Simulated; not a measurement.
# Cr2Te2, r2SCAN +U: a self-consistent calculation at fixed positions

Program: an electronic-structure code (development build), plane waves with its own PAW datasets. The cell is a known structure type with other elements put in, at an estimated volume. It was generated, and needn't be a real material.

## Input

Lengths are in Å, energies in eV and positions fractional. Keys for the starting density, mixing and convergence are left out.

```yaml
crystal:
  lattice:
    - [2.9510488, 2.9510488, 0.0]
    - [-2.9510488, 2.9510488, 0.0]
    - [0.0, 0.0, 5.9020976]
  atoms:
    - { symbol: Cr, position: [0.0, 0.0, 0.0], spin: 4.0 }
    - { symbol: Cr, position: [0.5, 0.5, 0.5], spin: 4.0 }
    - { symbol: Te, position: [0.0, 0.0, 0.5] }
    - { symbol: Te, position: [0.5, 0.5, 0.0] }
kpoints:
  mp_grid: { grid: [4, 4, 3], shift: [0.5, 0.5, 0.5] }
magnetization:
  spin_polarized: true
scf:
  occupations: { method: fermi_dirac, width: 0.0369 }
hamiltonian:
  pseudopotentials: { kind: paw }
  xc: r2scan
  hubbard:
    projectors: all-electron-ortho-atomic
    sites: [{ species: Cr, l: d, u_eff: 3.88 }]
basis:
  ecutwfc: 500
```

## Result

- Free energy: -20754.0229 eV per cell, -5188.5057 eV per atom (its zero depends on the PAW datasets)
- Energy extrapolated to zero smearing: -20754.0174 eV per cell
- Valence electrons: 60
- k-points at the start of the run: 6
- Spin: collinear
- Total spin moment of the cell: about 8.0 μB

Electrons near each atom are the smooth valence density's integral over a sphere (radii in Å: Cr 1.40, Te 1.40). The spheres may overlap, only waves up to 11 Å⁻¹ are summed, and the values aren't ionic charges. The spin moments are the program's own, from other spheres that don't overlap.

| Atom | Electrons | Spin moment, μB |
|---|---|---|
| Cr 1 | 12.86 | 4.16 |
| Cr 2 | 12.86 | 4.16 |
| Te 3 | 14.17 | -0.37 |
| Te 4 | 14.17 | -0.37 |

Long-wave Fourier components of the smooth valence density, as the integral over the cell of the density times exp(-iG·r), in electrons:

| h k l | d, Å | Re | Im |
|---|---|---|---|
| 0 1 1 | 3.408 | -0.60 | 0.00 |
| 0 1 -1 | 3.408 | -0.60 | 0.00 |
| 1 0 1 | 3.408 | -0.60 | 0.00 |
| 1 0 -1 | 3.408 | -0.60 | 0.00 |
| 1 1 0 | 2.951 | 37.1 | 0.00 |
| 0 0 2 | 2.951 | 37.1 | 0.00 |
| 1 -1 0 | 2.951 | 37.1 | 0.00 |
| 0 2 0 | 2.087 | 26.7 | 0.00 |
| 1 1 2 | 2.087 | 26.7 | 0.00 |
| 1 1 -2 | 2.087 | 26.7 | 0.00 |
| 1 -1 2 | 2.087 | 26.7 | 0.00 |
| 1 -1 -2 | 2.087 | 26.7 | 0.00 |
| 2 0 0 | 2.087 | 26.7 | 0.00 |
| 2 1 1 | 1.780 | 1.78 | 0.00 |

This state isn't known to be the ground state.
